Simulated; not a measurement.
# I2Eu2O2, a composed functional: a self-consistent calculation at fixed positions

Program: an electronic-structure code (development build), plane waves with its own PAW datasets. The cell is a known structure type with other elements put in, at an estimated volume. It was generated, and needn't be a real material.

## Input

Lengths are in Å, energies in eV and positions fractional. Keys for the starting density, mixing and convergence are left out.

```yaml
crystal:
  lattice:
    - [4.144625, 0.0, 0.0]
    - [0.0, 4.144625, 0.0]
    - [0.0, 0.0, 9.510627]
  atoms:
    - { symbol: I, position: [0.25, 0.25, 0.649], spin: 0.0 }
    - { symbol: I, position: [0.75, 0.75, 0.351], spin: 0.0 }
    - { symbol: Eu, position: [0.25, 0.25, 0.206], spin: 7.0 }
    - { symbol: Eu, position: [0.75, 0.75, 0.794], spin: 7.0 }
    - { symbol: O, position: [0.75, 0.25, 0.0], spin: 0.0 }
    - { symbol: O, position: [0.25, 0.75, 0.0], spin: 0.0 }
kpoints:
  mp_grid: { grid: [3, 3, 1], shift: [0, 0, 0] }
magnetization:
  spin_polarized: true
scf:
  occupations: { method: fermi_dirac, width: 0.094 }
hamiltonian:
  pseudopotentials: { kind: paw }
  xc:
    exchange: pbe
    correlation: pbe
    exx: { coeff: 0.112, omega: 0.28 }
basis:
  ecutwfc: 420
```

## Result

The hybrid ran on the mesh above. Its free energy and density were then corrected to a 4×4×2 mesh, by adding the change that a PBE run showed between the two meshes.

- Free energy: -33703.0327 eV per cell, -5617.1721 eV per atom (its zero depends on the PAW datasets)
- Valence electrons: 80
- k-points at the start of the run: 3
- Spin: collinear
- Total spin moment of the cell: about 12.0 μB

Electrons near each atom are the smooth valence density's integral over a sphere (radii in Å: I 1.40, Eu 1.40, O 0.95). The spheres may overlap, only waves up to 11 Å⁻¹ are summed, and the values aren't ionic charges. The spin moments are the program's own, from other spheres that don't overlap.

| Atom | Electrons | Spin moment, μB |
|---|---|---|
| I 1 | 15.19 | -0.03 |
| I 2 | 15.19 | -0.03 |
| Eu 3 | 14.67 | 6.70 |
| Eu 4 | 14.67 | 6.70 |
| O 5 | 5.35 | -0.87 |
| O 6 | 5.35 | -0.87 |

Long-wave Fourier components of the smooth valence density, as its integral over the cell times exp(-iG·r), in electrons:

| h k l | d, Å | Re | Im |
|---|---|---|---|
| 0 0 1 | 9.511 | 1.50 | 0.00 |
| 0 0 2 | 4.755 | -19.2 | 0.00 |
| 0 1 1 | 3.800 | -2.71 | 0.00 |
| 0 1 -1 | 3.800 | 2.71 | 0.00 |
| 1 0 1 | 3.800 | -2.71 | 0.00 |
| 1 0 -1 | 3.800 | 2.71 | 0.00 |
| 0 0 3 | 3.170 | 14.3 | 0.00 |
| 0 1 2 | 3.124 | -30.5 | 0.00 |
| 0 1 -2 | 3.124 | 30.5 | 0.00 |
| 1 0 2 | 3.124 | -30.5 | 0.00 |
| 1 0 -2 | 3.124 | 30.5 | 0.00 |
| 1 1 0 | 2.931 | -30.1 | 0.00 |
| 1 -1 0 | 2.931 | 30.1 | 0.00 |
| 1 1 1 | 2.801 | 14.7 | 0.00 |

This state isn't known to be the ground state.
